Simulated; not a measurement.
# V2F4, a composed functional: a self-consistent calculation at fixed positions

Program: an electronic-structure code (development build), plane waves with its own PAW datasets. The cell is a known structure type with other elements put in, at an estimated volume. It was generated, and needn't be a real material.

## Input

Lengths are in Å, energies in eV and positions fractional. Keys for the starting density, mixing and convergence are left out.

```yaml
crystal:
  lattice:
    - [4.84216364, 0.0, 0.0]
    - [0.0, 4.84216364, 0.0]
    - [0.0, 0.0, 3.2791937]
  atoms:
    - { symbol: V, position: [0.0, 0.0, 0.0], spin: 2.0 }
    - { symbol: V, position: [0.5, 0.5, 0.5], spin: -2.0 }
    - { symbol: F, position: [0.306, 0.306, 0.0] }
    - { symbol: F, position: [0.194, 0.806, 0.5] }
    - { symbol: F, position: [0.694, 0.694, 0.0] }
    - { symbol: F, position: [0.806, 0.194, 0.5] }
kpoints:
  mp_grid: { grid: [4, 4, 6], shift: [0, 0, 0] }
magnetization:
  spin_polarized: true
scf:
  occupations: { method: fermi_dirac, width: 0.104 }
hamiltonian:
  pseudopotentials: { kind: paw }
  xc: { exchange: pbesol, correlation: pbesol, exx: { coeff: 0.4 } }
basis:
  ecutwfc: 420
```

## Result

- Free energy: -9017.7477 eV per cell, -1502.9580 eV per atom (its zero depends on the PAW datasets)
- Energy extrapolated to zero smearing: -9017.7477 eV per cell
- Valence electrons: 54
- k-points at the start of the run: 28
- Spin: collinear
- Total spin moment of the cell: about 0.0 μB

Electrons near each atom are the smooth valence density's integral over a sphere (radii in Å: V 1.40, F 0.96). The spheres may overlap, only waves up to 11 Å⁻¹ are summed, and the values aren't ionic charges. The spin moments are the program's own, from other spheres that don't overlap.

| Atom | Electrons | Spin moment, μB |
|---|---|---|
| V 1 | 12.11 | 2.32 |
| V 2 | 12.11 | -2.32 |
| F 3 | 6.80 | -0.01 |
| F 4 | 6.80 | 0.01 |
| F 5 | 6.80 | -0.01 |
| F 6 | 6.80 | 0.01 |

Long-wave Fourier components of the smooth valence density, as its integral over the cell times exp(-iG·r), in electrons:

| h k l | d, Å | Re | Im |
|---|---|---|---|
| 1 1 0 | 3.424 | 20.8 | 0.00 |
| 1 -1 0 | 3.424 | 20.8 | 0.00 |
| 0 1 1 | 2.715 | 8.44 | 0.00 |
| 0 1 -1 | 2.715 | 8.44 | 0.00 |
| 1 0 1 | 2.715 | 8.44 | 0.00 |
| 1 0 -1 | 2.715 | 8.44 | 0.00 |
| 0 2 0 | 2.421 | -0.36 | 0.00 |
| 2 0 0 | 2.421 | -0.36 | 0.00 |
| 1 1 1 | 2.368 | -16.6 | 0.00 |
| 1 1 -1 | 2.368 | -16.6 | 0.00 |
| 1 -1 1 | 2.368 | 16.6 | 0.00 |
| 1 -1 -1 | 2.368 | 16.6 | 0.00 |
| 1 2 0 | 2.166 | 10.6 | 0.00 |
| 1 -2 0 | 2.166 | -10.6 | 0.00 |

This state isn't known to be the ground state.
